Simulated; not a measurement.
# Ca7S8, PBEsol: a self-consistent calculation at fixed positions

Program: an electronic-structure code (development build), plane waves with its own PAW datasets. The cell is a crystal's, with a point defect. It was generated, and needn't be a real material.

## Input

Lengths are in Å, energies in eV and positions fractional. Keys for the starting density, mixing and convergence are left out.

```yaml
crystal:
  lattice:
    - [0.0, 5.66475277, 5.66475277]
    - [5.66475277, 0.0, 5.66475277]
    - [5.66475277, 5.66475277, 0.0]
  atoms:
    - { symbol: Ca, position: [0.0, 0.0, 0.5] }
    - { symbol: Ca, position: [0.0, 0.5, 0.0] }
    - { symbol: Ca, position: [0.0, 0.5, 0.5] }
    - { symbol: Ca, position: [0.5, 0.0, 0.0] }
    - { symbol: Ca, position: [0.5, 0.0, 0.5] }
    - { symbol: Ca, position: [0.5, 0.5, 0.0] }
    - { symbol: Ca, position: [0.5, 0.5, 0.5] }
    - { symbol: S, position: [0.25, 0.25, 0.25] }
    - { symbol: S, position: [0.260583244, 0.260583244, 0.739416756], spin: 0.3333 }
    - { symbol: S, position: [0.260583244, 0.739416756, 0.260583244], spin: 0.3333 }
    - { symbol: S, position: [0.260583244, 0.739416756, 0.739416756], spin: 0.3333 }
    - { symbol: S, position: [0.739416756, 0.260583244, 0.260583244], spin: 0.3333 }
    - { symbol: S, position: [0.739416756, 0.260583244, 0.739416756], spin: 0.3333 }
    - { symbol: S, position: [0.739416756, 0.739416756, 0.260583244], spin: 0.3333 }
    - { symbol: S, position: [0.75, 0.75, 0.75] }
kpoints:
  mp_grid: { grid: [3, 3, 3], shift: [0.0, 0.0, 0.0] }
magnetization:
  spin_polarized: true
scf:
  occupations: { method: fermi_dirac }
hamiltonian:
  pseudopotentials: { kind: paw }
  xc: pbesol
basis:
  ecutwfc: 420
```

## Result

- Free energy: -19663.2468 eV per cell, -1310.8831 eV per atom (its zero depends on the PAW datasets)
- Energy extrapolated to zero smearing: -19663.1214 eV per cell
- Valence electrons: 118
- k-points at the start of the run: 4
- Spin: collinear, with every site's spin moment under 0.01 μB

Electrons near each atom are the smooth valence density's integral over a sphere (radii in Å: Ca 1.40, S 1.32). The spheres may overlap, only waves up to 11 Å⁻¹ are summed, and the values aren't ionic charges.

| Atom | Electrons |
|---|---|
| Ca 1 | 8.47 |
| Ca 2 | 8.47 |
| Ca 3 | 8.47 |
| Ca 4 | 8.47 |
| Ca 5 | 8.47 |
| Ca 6 | 8.47 |
| Ca 7 | 8.66 |
| S 8 | 5.37 |
| S 9 | 5.28 |
| S 10 | 5.28 |
| S 11 | 5.28 |
| S 12 | 5.28 |
| S 13 | 5.28 |
| S 14 | 5.28 |
| S 15 | 5.37 |

Long-wave Fourier components of the smooth valence density, as its integral over the cell times exp(-iG·r), in electrons:

| h k l | d, Å | Re | Im |
|---|---|---|---|
| 0 0 1 | 6.541 | -10.5 | 0.00 |
| 0 1 0 | 6.541 | -10.5 | 0.00 |
| 1 0 0 | 6.541 | -10.5 | 0.00 |
| 1 1 1 | 6.541 | -10.5 | 0.00 |
| 0 1 1 | 5.665 | -7.86 | 0.00 |
| 1 0 1 | 5.665 | -7.86 | 0.00 |
| 1 1 0 | 5.665 | -7.86 | 0.00 |
| 0 1 -1 | 4.006 | -6.55 | 0.00 |
| 1 0 -1 | 4.006 | -6.55 | 0.00 |
| 1 1 2 | 4.006 | -6.55 | 0.00 |
| 1 -1 0 | 4.006 | -6.55 | 0.00 |
| 1 2 1 | 4.006 | -6.55 | 0.00 |
| 2 1 1 | 4.006 | -6.55 | 0.00 |
| 1 1 -1 | 3.416 | -5.71 | 0.00 |

This state isn't known to be the ground state.
